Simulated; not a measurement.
# Sb8Pr6, r2SCAN: a self-consistent calculation at fixed positions

Program: an electronic-structure code (development build), plane waves with its own PAW datasets. The cell is a known structure type with other elements put in, at an estimated volume. It was generated, and needn't be a real material.

## Input

Lengths are in Å, energies in eV and positions fractional. Keys for the starting density, mixing and convergence are left out.

```yaml
crystal:
  lattice:
    - [-4.76264, 4.76264, 4.76264]
    - [4.76264, -4.76264, 4.76264]
    - [4.76264, 4.76264, -4.76264]
  atoms:
    - { symbol: Sb, position: [0.166, 0.166, 0.166] }
    - { symbol: Sb, position: [0.834, 0.5, 0.0] }
    - { symbol: Sb, position: [0.5, 0.0, 0.334] }
    - { symbol: Sb, position: [0.0, 0.834, 0.5] }
    - { symbol: Sb, position: [0.334, 0.5, 0.0] }
    - { symbol: Sb, position: [0.666, 0.666, 0.666] }
    - { symbol: Sb, position: [0.0, 0.334, 0.5] }
    - { symbol: Sb, position: [0.5, 0.0, 0.834] }
    - { symbol: Pr, position: [0.25, 0.625, 0.375], spin: 2.0 }
    - { symbol: Pr, position: [0.375, 0.25, 0.625], spin: -2.0 }
    - { symbol: Pr, position: [0.75, 0.875, 0.125], spin: -2.0 }
    - { symbol: Pr, position: [0.125, 0.75, 0.875], spin: 2.0 }
    - { symbol: Pr, position: [0.625, 0.375, 0.25], spin: -2.0 }
    - { symbol: Pr, position: [0.875, 0.125, 0.75], spin: -2.0 }
kpoints:
  mp_grid: { grid: [3, 3, 3], shift: [0.5, 0.5, 0.5] }
magnetization:
  spin_polarized: true
scf:
  occupations: { method: methfessel_paxton, width: 0.1698 }
hamiltonian:
  pseudopotentials: { kind: paw }
  xc: r2scan
basis:
  ecutwfc: 500
```

## Result

- Free energy: -93700.3504 eV per cell, -6692.8822 eV per atom (its zero depends on the PAW datasets)
- Energy extrapolated to zero smearing: -93700.3469 eV per cell
- Valence electrons: 198
- k-points at the start of the run: 10
- Spin: collinear
- Total spin moment of the cell: about -4.5 μB

Electrons near each atom are the smooth valence density's integral over a sphere (radii in Å: Sb 1.40, Pr 1.40). The spheres may overlap, only waves up to 11 Å⁻¹ are summed, and the values aren't ionic charges. The spin moments are the program's own, from other spheres that don't overlap.

| Atom | Electrons | Spin moment, μB |
|---|---|---|
| Sb 1 | 13.17 | -0.01 |
| Sb 2 | 13.17 | 0.02 |
| Sb 3 | 13.17 | 0.00 |
| Sb 4 | 13.17 | 0.00 |
| Sb 5 | 13.17 | 0.00 |
| Sb 6 | 13.17 | -0.01 |
| Sb 7 | 13.17 | 0.02 |
| Sb 8 | 13.17 | 0.00 |
| Pr 9 | 10.39 | 2.21 |
| Pr 10 | 10.39 | -2.19 |
| Pr 11 | 10.39 | -2.19 |
| Pr 12 | 10.39 | 2.21 |
| Pr 13 | 10.39 | -2.20 |
| Pr 14 | 10.39 | -2.20 |

Long-wave Fourier components of the smooth valence density, as its integral over the cell times exp(-iG·r), in electrons:

| h k l | d, Å | Re | Im |
|---|---|---|---|
| 0 2 -1 | 3.889 | 16.9 | 2.64 |
| 1 1 0 | 3.889 | -16.9 | 2.65 |
| 1 1 -2 | 3.889 | 16.9 | -2.67 |
| 0 1 1 | 3.889 | -16.9 | 2.65 |
| 0 1 -2 | 3.889 | -16.9 | 2.66 |
| 1 0 1 | 3.889 | -16.9 | 2.65 |
| 1 0 -2 | 3.889 | 16.9 | -2.66 |
| 1 -2 0 | 3.889 | -17.0 | 2.65 |
| 1 -2 1 | 3.889 | 16.9 | -2.65 |
| 2 0 -1 | 3.889 | -16.9 | -2.64 |
| 2 -1 0 | 3.889 | 17.0 | 2.65 |
| 2 -1 -1 | 3.889 | 16.9 | 2.65 |
| 0 0 2 | 3.368 | 6.90 | 0.01 |
| 0 2 0 | 3.368 | 6.91 | 0.00 |

This state isn't known to be the ground state. An open f shell has many self-consistent states, and a run often ends in a higher one.
